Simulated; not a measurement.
# Hg4Zn4Br4S4, r2SCAN: a self-consistent calculation at fixed positions

Program: an electronic-structure code (development build), plane waves with its own PAW datasets. The cell is a known structure type with other elements put in, at an estimated volume. It was generated, and needn't be a real material.

## Input

Lengths are in Å, energies in eV and positions fractional. Keys for the starting density, mixing and convergence are left out.

```yaml
crystal:
  lattice:
    - [8.819871, 0.0, 0.0]
    - [4.409935, -8.995425, 0.0]
    - [0.0, 0.0, -4.515881]
  atoms:
    - { symbol: Hg, position: [0.7382, 0.0, 0.5] }
    - { symbol: Hg, position: [0.2618, 0.0, 0.5] }
    - { symbol: Hg, position: [0.8529, 0.2942, 0.5] }
    - { symbol: Hg, position: [0.1471, 0.7058, 0.5] }
    - { symbol: Zn, position: [0.5736, 0.2794, 0.0] }
    - { symbol: Zn, position: [0.4264, 0.7206, 0.0] }
    - { symbol: Zn, position: [0.853, 0.7206, 0.0] }
    - { symbol: Zn, position: [0.147, 0.2794, 0.0] }
    - { symbol: Br, position: [0.7525, 0.495, 0.0] }
    - { symbol: Br, position: [0.2475, 0.505, 0.0] }
    - { symbol: Br, position: [0.5, 0.0, 0.0] }
    - { symbol: Br, position: [0.0, 0.0, 0.0] }
    - { symbol: S, position: [0.6078, 0.2586, 0.5] }
    - { symbol: S, position: [0.3922, 0.7414, 0.5] }
    - { symbol: S, position: [0.8664, 0.7414, 0.5] }
    - { symbol: S, position: [0.1336, 0.2586, 0.5] }
kpoints:
  mp_grid: { grid: [3, 2, 4], shift: [0.0, 0.5, 0.5] }
magnetization:
  spin_polarized: false
scf:
  occupations: { method: gaussian, width: 0.2412 }
  lower_state_search: "off"
hamiltonian:
  pseudopotentials: { kind: paw }
  xc: r2scan
basis:
  ecutwfc: 500
```

## Result

- Free energy: -83410.6046 eV per cell, -5213.1628 eV per atom (its zero depends on the PAW datasets)
- Energy extrapolated to zero smearing: -83410.5373 eV per cell
- Valence electrons: 180
- k-points at the start of the run: 6
- Spin: not polarised

Electrons near each atom are the smooth valence density's integral over a sphere (radii in Å: Hg 1.40, Zn 1.40, Br 1.40, S 1.32). The spheres may overlap, only waves up to 11 Å⁻¹ are summed, and the values aren't ionic charges.

| Atom | Electrons |
|---|---|
| Hg 1 | 18.70 |
| Hg 2 | 18.70 |
| Hg 3 | 18.71 |
| Hg 4 | 18.71 |
| Zn 5 | 11.34 |
| Zn 6 | 11.34 |
| Zn 7 | 11.34 |
| Zn 8 | 11.34 |
| Br 9 | 6.13 |
| Br 10 | 6.13 |
| Br 11 | 6.12 |
| Br 12 | 6.07 |
| S 13 | 5.61 |
| S 14 | 5.61 |
| S 15 | 5.61 |
| S 16 | 5.61 |

Long-wave Fourier components of the smooth valence density, as its integral over the cell times exp(-iG·r), in electrons:

| h k l | d, Å | Re | Im |
|---|---|---|---|
| 0 1 0 | 8.995 | 17.8 | 0.00 |
| 1 0 0 | 7.919 | 12.0 | 0.00 |
| 1 1 0 | 7.919 | 12.0 | 0.00 |
| 1 -1 0 | 4.959 | -24.4 | 0.00 |
| 1 2 0 | 4.959 | -24.4 | 0.00 |
| 0 0 1 | 4.516 | -21.1 | 0.00 |
| 0 2 0 | 4.498 | -30.0 | 0.00 |
| 2 1 0 | 4.410 | -32.6 | 0.00 |
| 0 1 1 | 4.036 | -28.0 | 0.00 |
| 0 1 -1 | 4.036 | -28.0 | 0.00 |
| 2 0 0 | 3.960 | -30.7 | 0.00 |
| 2 2 0 | 3.960 | -30.7 | 0.00 |
| 1 0 1 | 3.923 | -20.3 | 0.00 |
| 1 0 -1 | 3.923 | -20.3 | 0.00 |

This state isn't known to be the ground state.
